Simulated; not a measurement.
# NaZn4As3, a composed functional: a self-consistent calculation at fixed positions

Program: an electronic-structure code (development build), plane waves with its own PAW datasets. The cell is strained, with displaced atoms. It was generated, and needn't be a real material.

## Input

Lengths are in Å, energies in eV and positions fractional. Keys for the starting density, mixing and convergence are left out.

```yaml
crystal:
  lattice:
    - [2.112759, 3.600666, 0.124479]
    - [-2.155888, 3.625566, 0.043493]
    - [0.227133, -2.153973, 10.765641]
  atoms:
    - { symbol: Na, position: [0.538188, 0.493796, 0.499037] }
    - { symbol: Zn, position: [0.071014, 0.151591, 0.283179] }
    - { symbol: Zn, position: [0.900391, 0.879004, 0.708137] }
    - { symbol: Zn, position: [0.301172, 0.317277, 0.908932] }
    - { symbol: Zn, position: [0.684622, 0.716774, 0.102228] }
    - { symbol: As, position: [0.307516, 0.183222, 0.698225] }
    - { symbol: As, position: [0.774295, 0.733542, 0.331771] }
    - { symbol: As, position: [0.019722, 0.991055, 0.015461] }
kpoints:
  mp_grid: { grid: [5, 5, 2], shift: [0.5, 0.0, 0.5] }
magnetization:
  spin_polarized: false
scf:
  occupations: { method: gaussian, width: 0.0881 }
  lower_state_search: "off"
hamiltonian:
  pseudopotentials: { kind: paw }
  xc:
    exchange: { pbe: { weight: 1.0, kappa: 0.69, mu: 0.2318 } }
    correlation: { pbe: { weight: 1.0, beta: 0.0584 } }
basis:
  ecutwfc: 420
```

## Result

- Free energy: -29373.9800 eV per cell, -3671.7475 eV per atom (its zero depends on the PAW datasets)
- Energy extrapolated to zero smearing: -29373.9800 eV per cell
- Valence electrons: 102
- k-points at the start of the run: 25
- Spin: not polarised

Electrons near each atom are the smooth valence density's integral over a sphere (radii in Å: Na 1.40, Zn 1.40, As 1.40). The spheres may overlap, only waves up to 11 Å⁻¹ are summed, and the values aren't ionic charges.

| Atom | Electrons |
|---|---|
| Na 1 | 8.28 |
| Zn 2 | 11.40 |
| Zn 3 | 11.40 |
| Zn 4 | 11.28 |
| Zn 5 | 11.24 |
| As 6 | 14.39 |
| As 7 | 14.32 |
| As 8 | 14.16 |

Long-wave Fourier components of the smooth valence density, as its integral over the cell times exp(-iG·r), in electrons:

| h k l | d, Å | Re | Im |
|---|---|---|---|
| 0 0 1 | 10.807 | 7.58 | -1.19 |
| 0 0 2 | 5.403 | -7.89 | -0.62 |
| 0 1 0 | 3.666 | 14.0 | 0.79 |
| 1 0 0 | 3.652 | 11.2 | 2.00 |
| 0 1 -1 | 3.609 | -6.25 | -5.93 |
| 0 0 3 | 3.602 | 31.6 | -7.89 |
| 1 1 -1 | 3.569 | 23.9 | 2.17 |
| 1 1 0 | 3.559 | -15.2 | -1.42 |
| 1 0 -1 | 3.519 | -10.7 | 0.26 |
| 1 0 1 | 3.403 | 28.8 | -12.6 |
| 0 1 1 | 3.349 | 24.9 | 3.28 |
| 1 1 -2 | 3.241 | 26.9 | 3.44 |
| 0 1 -2 | 3.223 | -18.0 | 11.3 |
| 1 1 1 | 3.219 | -21.4 | 0.05 |

This state isn't known to be the ground state.
